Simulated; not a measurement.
# Cr2O6Li2, PBE: a self-consistent calculation at fixed positions

Program: an electronic-structure code (development build), plane waves with its own PAW datasets. The cell is a known structure type with other elements put in, at an estimated volume. It was generated, and needn't be a real material.

## Input

Lengths are in Å, energies in eV and positions fractional. Keys for the starting density, mixing and convergence are left out.

```yaml
crystal:
  lattice:
    - [2.478745, 1.431102, 3.990271]
    - [-2.478745, 1.431102, 3.990271]
    - [0.0, -2.862213, 3.990271]
  atoms:
    - { symbol: Cr, position: [0.0, 0.0, 0.0] }
    - { symbol: Cr, position: [0.5, 0.5, 0.5] }
    - { symbol: O, position: [0.7435, 0.7565, 0.25] }
    - { symbol: O, position: [0.25, 0.7435, 0.7565] }
    - { symbol: O, position: [0.7565, 0.25, 0.7435] }
    - { symbol: O, position: [0.2565, 0.2435, 0.75] }
    - { symbol: O, position: [0.75, 0.2565, 0.2435] }
    - { symbol: O, position: [0.2435, 0.75, 0.2565] }
    - { symbol: Li, position: [0.25, 0.25, 0.25] }
    - { symbol: Li, position: [0.75, 0.75, 0.75] }
kpoints:
  mp_grid: { grid: [5, 5, 5], shift: [0.0, 0.0, 0.0] }
magnetization:
  spin_polarized: false
scf:
  occupations: { method: fermi_dirac, width: 0.0371 }
  lower_state_search: "off"
hamiltonian:
  pseudopotentials: { kind: paw }
  xc: pbe
basis:
  ecutwfc: 420
```

## Result

- Free energy: -10570.3213 eV per cell, -1057.0321 eV per atom (its zero depends on the PAW datasets)
- Energy extrapolated to zero smearing: -10570.3120 eV per cell
- Valence electrons: 70
- k-points at the start of the run: 19
- Spin: not polarised

Electrons near each atom are the smooth valence density's integral over a sphere (radii in Å: Cr 1.40, O 0.95, Li 1.40). The spheres may overlap, only waves up to 11 Å⁻¹ are summed, and the values aren't ionic charges.

| Atom | Electrons |
|---|---|
| Cr 1 | 17.00 |
| Cr 2 | 17.00 |
| O 3 | 5.85 |
| O 4 | 5.85 |
| O 5 | 5.85 |
| O 6 | 5.85 |
| O 7 | 5.85 |
| O 8 | 5.85 |
| Li 9 | 2.61 |
| Li 10 | 2.61 |

Long-wave Fourier components of the smooth valence density, as its integral over the cell times exp(-iG·r), in electrons:

| h k l | d, Å | Re | Im |
|---|---|---|---|
| 1 1 0 | 3.489 | 25.9 | 0.00 |
| 0 1 1 | 3.489 | 25.9 | 0.00 |
| 1 0 1 | 3.489 | 25.9 | 0.00 |
| 0 1 -1 | 2.479 | 11.5 | 0.00 |
| 1 0 -1 | 2.479 | 11.5 | 0.00 |
| 1 -1 0 | 2.479 | 11.5 | 0.00 |
| 1 2 1 | 2.455 | 11.4 | 0.00 |
| 2 1 1 | 2.455 | 11.4 | 0.00 |
| 1 1 2 | 2.455 | 11.4 | 0.00 |
| 1 2 0 | 2.106 | -1.06 | 0.00 |
| 2 1 0 | 2.106 | 1.06 | 0.00 |
| 0 1 2 | 2.106 | -1.06 | 0.00 |
| 0 2 1 | 2.106 | 1.06 | 0.00 |
| 1 0 2 | 2.106 | 1.06 | 0.00 |

This state isn't known to be the ground state.
